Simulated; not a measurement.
# Cs4F8O2Te2, PBE: a self-consistent calculation at fixed positions

Program: an electronic-structure code (development build), plane waves with its own PAW datasets. The cell is strained, with displaced atoms. It was generated, and needn't be a real material.

## Input

Lengths are in Å, energies in eV and positions fractional. Keys for the starting density, mixing and convergence are left out.

```yaml
crystal:
  lattice:
    - [6.458005, 0.014192, -0.075449]
    - [3.213485, -7.447366, -0.174322]
    - [0.080812, -0.133812, -7.280636]
  atoms:
    - { symbol: Cs, position: [0.54736, 0.874381, 0.752236] }
    - { symbol: Cs, position: [0.429707, 0.127692, 0.247143] }
    - { symbol: F, position: [0.112876, 0.219632, 0.935768] }
    - { symbol: F, position: [0.890764, 0.782786, 0.44313] }
    - { symbol: F, position: [0.333694, 0.785651, 0.060715] }
    - { symbol: F, position: [0.66507, 0.217805, 0.554469] }
    - { symbol: F, position: [0.889478, 0.773905, 0.049115] }
    - { symbol: F, position: [0.112694, 0.216001, 0.547956] }
    - { symbol: F, position: [0.680816, 0.220538, 0.942884] }
    - { symbol: F, position: [0.341014, 0.788788, 0.45176] }
    - { symbol: Cs, position: [0.243857, 0.503823, 0.760653] }
    - { symbol: Cs, position: [0.752357, 0.490469, 0.24132] }
    - { symbol: O, position: [0.780038, 0.449851, 0.756913] }
    - { symbol: O, position: [0.2424, 0.541703, 0.242423] }
    - { symbol: Te, position: [0.89252, 0.2219, 0.745267] }
    - { symbol: Te, position: [0.10717, 0.785218, 0.251876] }
kpoints:
  mp_grid: { grid: [3, 3, 3], shift: [0.0, 0.5, 0.0] }
magnetization:
  spin_polarized: false
scf:
  occupations: { method: fermi_dirac, width: 0.0113 }
  lower_state_search: "off"
hamiltonian:
  pseudopotentials: { kind: paw }
  xc: pbe
basis:
  ecutwfc: 420
```

## Result

- Free energy: -44253.1860 eV per cell, -2765.8241 eV per atom (its zero depends on the PAW datasets)
- Energy extrapolated to zero smearing: -44253.1860 eV per cell
- Valence electrons: 136
- k-points at the start of the run: 14
- Spin: not polarised

Electrons near each atom are the smooth valence density's integral over a sphere (radii in Å: Cs 1.40, F 0.96, O 0.95, Te 1.40). The spheres may overlap, only waves up to 11 Å⁻¹ are summed, and the values aren't ionic charges.

| Atom | Electrons |
|---|---|
| Cs 1 | 6.70 |
| Cs 2 | 6.70 |
| F 3 | 6.74 |
| F 4 | 6.74 |
| F 5 | 6.74 |
| F 6 | 6.71 |
| F 7 | 6.70 |
| F 8 | 6.74 |
| F 9 | 6.75 |
| F 10 | 6.69 |
| Cs 11 | 6.69 |
| Cs 12 | 6.69 |
| O 13 | 5.85 |
| O 14 | 5.71 |
| Te 15 | 15.14 |
| Te 16 | 14.65 |

Long-wave Fourier components of the smooth valence density, as its integral over the cell times exp(-iG·r), in electrons:

| h k l | d, Å | Re | Im |
|---|---|---|---|
| 0 1 0 | 7.451 | 0.91 | -0.82 |
| 0 0 1 | 7.276 | 0.70 | 0.37 |
| 1 0 0 | 5.935 | 17.6 | -0.71 |
| 1 1 0 | 5.914 | 17.6 | -2.40 |
| 0 1 1 | 5.304 | 34.5 | 0.06 |
| 0 1 -1 | 5.112 | -38.1 | 0.85 |
| 1 1 1 | 4.671 | 21.4 | -0.29 |
| 1 0 1 | 4.614 | -20.7 | 1.21 |
| 1 0 -1 | 4.585 | 21.3 | -0.68 |
| 1 1 -1 | 4.511 | -21.8 | 0.80 |
| 1 -1 0 | 3.946 | -22.7 | -0.20 |
| 1 2 0 | 3.928 | -22.0 | -1.47 |
| 0 2 0 | 3.725 | -46.7 | 1.95 |
| 0 0 2 | 3.638 | -10.8 | 0.44 |

This state isn't known to be the ground state.
